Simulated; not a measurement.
# NdS, PBE: a self-consistent calculation at fixed positions

Program: an electronic-structure code (development build), plane waves with its own PAW datasets. The cell is strained, with displaced atoms. It was generated, and needn't be a real material.

## Input

Lengths are in Å, energies in eV and positions fractional. Keys for the starting density, mixing and convergence are left out.

```yaml
crystal:
  lattice:
    - [-0.044956, 2.811008, 2.770499]
    - [2.906861, -0.05629, 2.781833]
    - [2.878098, 2.793578, -0.027527]
  atoms:
    - { symbol: Nd, position: [0.998911, 0.934222, 0.142548] }
    - { symbol: S, position: [0.53475, 0.486734, 0.430199] }
kpoints:
  mp_grid: { grid: [5, 5, 6], shift: [0.0, 0.5, 0.0] }
magnetization:
  spin_polarized: false
scf:
  occupations: { method: fermi_dirac }
  lower_state_search: "off"
hamiltonian:
  pseudopotentials: { kind: paw }
  xc: pbe
basis:
  ecutwfc: 420
```

## Result

- Free energy: -8234.4394 eV per cell, -4117.2197 eV per atom (its zero depends on the PAW datasets)
- Energy extrapolated to zero smearing: -8234.1787 eV per cell
- Valence electrons: 20
- k-points at the start of the run: 76
- Spin: not polarised

Electrons near each atom are the smooth valence density's integral over a sphere (radii in Å: Nd 1.40, S 1.32). The spheres may overlap, only waves up to 11 Å⁻¹ are summed, and the values aren't ionic charges.

| Atom | Electrons |
|---|---|
| Nd 1 | 11.80 |
| S 2 | 5.64 |

Long-wave Fourier components of the smooth valence density, as its integral over the cell times exp(-iG·r), in electrons:

| h k l | d, Å | Re | Im |
|---|---|---|---|
| 0 1 0 | 3.320 | 3.65 | 2.74 |
| 1 0 0 | 3.301 | 4.32 | 0.73 |
| 0 0 1 | 3.277 | 1.79 | -7.10 |
| 1 1 1 | 3.234 | 3.51 | -4.25 |
| 0 1 1 | 2.914 | 7.82 | -1.67 |
| 1 0 1 | 2.829 | 6.15 | -4.16 |
| 1 1 0 | 2.790 | 7.76 | 2.11 |
| 1 -1 0 | 2.057 | 3.94 | -1.57 |
| 1 0 -1 | 2.021 | 2.71 | 2.02 |
| 1 2 1 | 2.009 | 3.97 | 0.10 |
| 1 1 2 | 2.004 | 1.23 | -2.54 |
| 0 1 -1 | 2.001 | 1.59 | 2.75 |
| 2 1 1 | 1.973 | 3.45 | -1.30 |
| 1 -1 -1 | 1.758 | 1.68 | 1.20 |

This state isn't known to be the ground state.
